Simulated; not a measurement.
# Cs2Se6Y2Zn2S, r2SCAN: a self-consistent calculation at fixed positions

Program: an electronic-structure code (development build), plane waves with its own PAW datasets. The cell is a crystal's, with a point defect. It was generated, and needn't be a real material.

## Input

Lengths are in Å, energies in eV and positions fractional. Keys for the starting density, mixing and convergence are left out.

```yaml
crystal:
  lattice:
    - [4.088033, 0.020941, -0.084294]
    - [2.004028, -8.075587, -0.127835]
    - [0.222462, -0.118427, -10.929341]
  atoms:
    - { symbol: Cs, position: [0.738996, 0.50376, 0.762721] }
    - { symbol: Cs, position: [0.338055, 0.486334, 0.26837] }
    - { symbol: Se, position: [0.364676, 0.242539, 0.957549] }
    - { symbol: Se, position: [0.655104, 0.741876, 0.441762] }
    - { symbol: Se, position: [0.679096, 0.775575, 0.066118] }
    - { symbol: Se, position: [0.404096, 0.245562, 0.571275] }
    - { symbol: "Y", position: [0.037611, 0.990454, 0.012232] }
    - { symbol: "Y", position: [0.015598, 0.00957, 0.507804] }
    - { symbol: Se, position: [0.017196, 0.874598, 0.758065] }
    - { symbol: Se, position: [0.936495, 0.135225, 0.25303] }
    - { symbol: Zn, position: [0.49551, 0.101299, 0.756502] }
    - { symbol: Zn, position: [0.525275, 0.947885, 0.239475] }
    - { symbol: S, position: [0.818774, 0.337079, 0.460971] }
kpoints:
  mp_grid: { grid: [5, 3, 2], shift: [0.0, 0.5, 0.0] }
magnetization:
  spin_polarized: false
scf:
  occupations: { method: methfessel_paxton, width: 0.1178 }
  lower_state_search: "off"
hamiltonian:
  pseudopotentials: { kind: paw }
  xc: r2scan
total_charge: 1
basis:
  ecutwfc: 500
```

## Result

- Free energy: -59539.9587 eV per cell, -4579.9968 eV per atom (its zero depends on the PAW datasets)
- Energy extrapolated to zero smearing: -59539.9581 eV per cell
- Valence electrons: 165
- k-points at the start of the run: 16
- Spin: not polarised

Electrons near each atom are the smooth valence density's integral over a sphere (radii in Å: Cs 1.40, Se 1.40, Y 1.40, Zn 1.40, S 1.32). The spheres may overlap, only waves up to 11 Å⁻¹ are summed, and the values aren't ionic charges.

| Atom | Electrons |
|---|---|
| Cs 1 | 6.68 |
| Cs 2 | 6.70 |
| Se 3 | 15.04 |
| Se 4 | 14.94 |
| Se 5 | 15.18 |
| Se 6 | 15.19 |
| Y 7 | 8.83 |
| Y 8 | 8.75 |
| Se 9 | 15.03 |
| Se 10 | 15.13 |
| Zn 11 | 11.27 |
| Zn 12 | 11.23 |
| S 13 | 5.28 |

Long-wave Fourier components of the smooth valence density, as its integral over the cell times exp(-iG·r), in electrons:

| h k l | d, Å | Re | Im |
|---|---|---|---|
| 0 0 1 | 10.921 | -3.23 | -2.71 |
| 0 1 0 | 8.084 | 44.4 | -8.69 |
| 0 1 1 | 6.566 | 15.5 | 3.52 |
| 0 1 -1 | 6.431 | -0.88 | 5.22 |
| 0 0 2 | 5.460 | 0.48 | -0.77 |
| 0 1 2 | 4.571 | -11.1 | -6.63 |
| 0 1 -2 | 4.480 | -10.2 | 5.79 |
| 0 2 0 | 4.042 | -20.4 | 1.58 |
| 1 0 0 | 3.971 | -13.9 | 12.0 |
| 1 1 0 | 3.951 | -17.9 | 7.36 |
| 0 2 1 | 3.818 | -4.71 | 1.43 |
| 1 0 1 | 3.774 | 15.2 | -5.10 |
| 1 1 1 | 3.770 | -30.5 | 5.08 |
| 0 2 -1 | 3.764 | 8.65 | 5.86 |

This state isn't known to be the ground state.
